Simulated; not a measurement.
# Mo6Sn2, LDA +U with spin-orbit coupling: a self-consistent calculation at fixed positions

Program: an electronic-structure code (development build), plane waves with its own PAW datasets. The cell matches entry 1521796 of the Crystallography Open Database, at 1.019 times its volume per atom.

## Input

Lengths are in Å, energies in eV and positions fractional. Keys for the starting density, mixing and convergence are left out.

```yaml
crystal:
  lattice:
    - [5.126611, 0.0, 0.0]
    - [0.0, 5.126611, 0.0]
    - [0.0, 0.0, 5.126611]
  atoms:
    - { symbol: Mo, position: [0.25, 0.0, 0.5], spin: 2, spin_axis: [0.0, 0.0, 1.0] }
    - { symbol: Mo, position: [0.5, 0.75, 0.0], spin: 2, spin_axis: [0.0, 0.0, 1.0] }
    - { symbol: Mo, position: [0.75, 0.0, 0.5], spin: 2, spin_axis: [0.0, 0.0, 1.0] }
    - { symbol: Mo, position: [0.5, 0.25, 0.0], spin: 2, spin_axis: [0.0, 0.0, 1.0] }
    - { symbol: Mo, position: [0.0, 0.5, 0.75], spin: 2, spin_axis: [0.0, 0.0, 1.0] }
    - { symbol: Mo, position: [0.0, 0.5, 0.25], spin: 2, spin_axis: [0.0, 0.0, 1.0] }
    - { symbol: Sn, position: [0.0, 0.0, 0.0] }
    - { symbol: Sn, position: [0.5, 0.5, 0.5] }
kpoints:
  mp_grid: { grid: [4, 4, 4], shift: [0.5, 0.5, 0.5] }
magnetization:
  noncollinear: true
  spin_orbit: true
scf:
  occupations: { method: fermi_dirac, width: 0.1412 }
hamiltonian:
  pseudopotentials: { kind: paw_fr }
  xc: lda
  hubbard:
    projectors: all-electron-ortho-atomic
    sites: [{ species: Mo, l: d, u_eff: 1.24 }]
basis:
  ecutwfc: 420
```

## Result

- Free energy: -40817.7357 eV per cell, -5102.2170 eV per atom (its zero depends on the PAW datasets)
- Energy extrapolated to zero smearing: -40817.5919 eV per cell
- Valence electrons: 112
- k-points at the start of the run: 6
- Spin: spinor wavefunctions, with every site's spin moment under 0.01 μB

Electrons near each atom are the smooth valence density's integral over a sphere (radii in Å: Mo 1.40, Sn 1.40). The spheres may overlap, only waves up to 11 Å⁻¹ are summed, and the values aren't ionic charges.

| Atom | Electrons |
|---|---|
| Mo 1 | 12.76 |
| Mo 2 | 12.76 |
| Mo 3 | 12.76 |
| Mo 4 | 12.76 |
| Mo 5 | 12.76 |
| Mo 6 | 12.76 |
| Sn 7 | 12.70 |
| Sn 8 | 12.70 |

Eigenvalues of the Hubbard occupation matrices (spin and orbital together):

- Mo 1 4d: 0.49 0.49 0.50 0.50 0.54 0.54 0.59 0.59 0.59 0.59
- Mo 2 4d: 0.49 0.49 0.50 0.50 0.54 0.54 0.59 0.59 0.59 0.59
- Mo 3 4d: 0.49 0.49 0.50 0.50 0.54 0.54 0.59 0.59 0.59 0.59
- Mo 4 4d: 0.49 0.49 0.50 0.50 0.54 0.54 0.59 0.59 0.59 0.59
- Mo 5 4d: 0.49 0.49 0.50 0.50 0.54 0.54 0.59 0.59 0.59 0.59
- Mo 6 4d: 0.49 0.49 0.50 0.50 0.54 0.54 0.59 0.59 0.59 0.59

Long-wave Fourier components of the smooth valence density, as its integral over the cell times exp(-iG·r), in electrons:

| h k l | d, Å | Re | Im |
|---|---|---|---|
| 0 1 1 | 3.625 | 0.53 | 0.00 |
| 0 1 -1 | 3.625 | 0.53 | 0.00 |
| 1 0 1 | 3.625 | 0.53 | 0.00 |
| 1 0 -1 | 3.625 | 0.53 | 0.00 |
| 1 1 0 | 3.625 | 0.53 | 0.00 |
| 1 -1 0 | 3.625 | 0.53 | 0.00 |
| 0 0 2 | 2.563 | 26.9 | 0.00 |
| 0 2 0 | 2.563 | 26.9 | 0.00 |
| 2 0 0 | 2.563 | 26.9 | 0.00 |
| 0 1 2 | 2.293 | 21.7 | 0.00 |
| 0 1 -2 | 2.293 | 21.7 | 0.00 |
| 0 2 1 | 2.293 | -21.7 | 0.00 |
| 0 2 -1 | 2.293 | -21.7 | 0.00 |
| 1 0 2 | 2.293 | -21.7 | 0.00 |

This state isn't known to be the ground state.
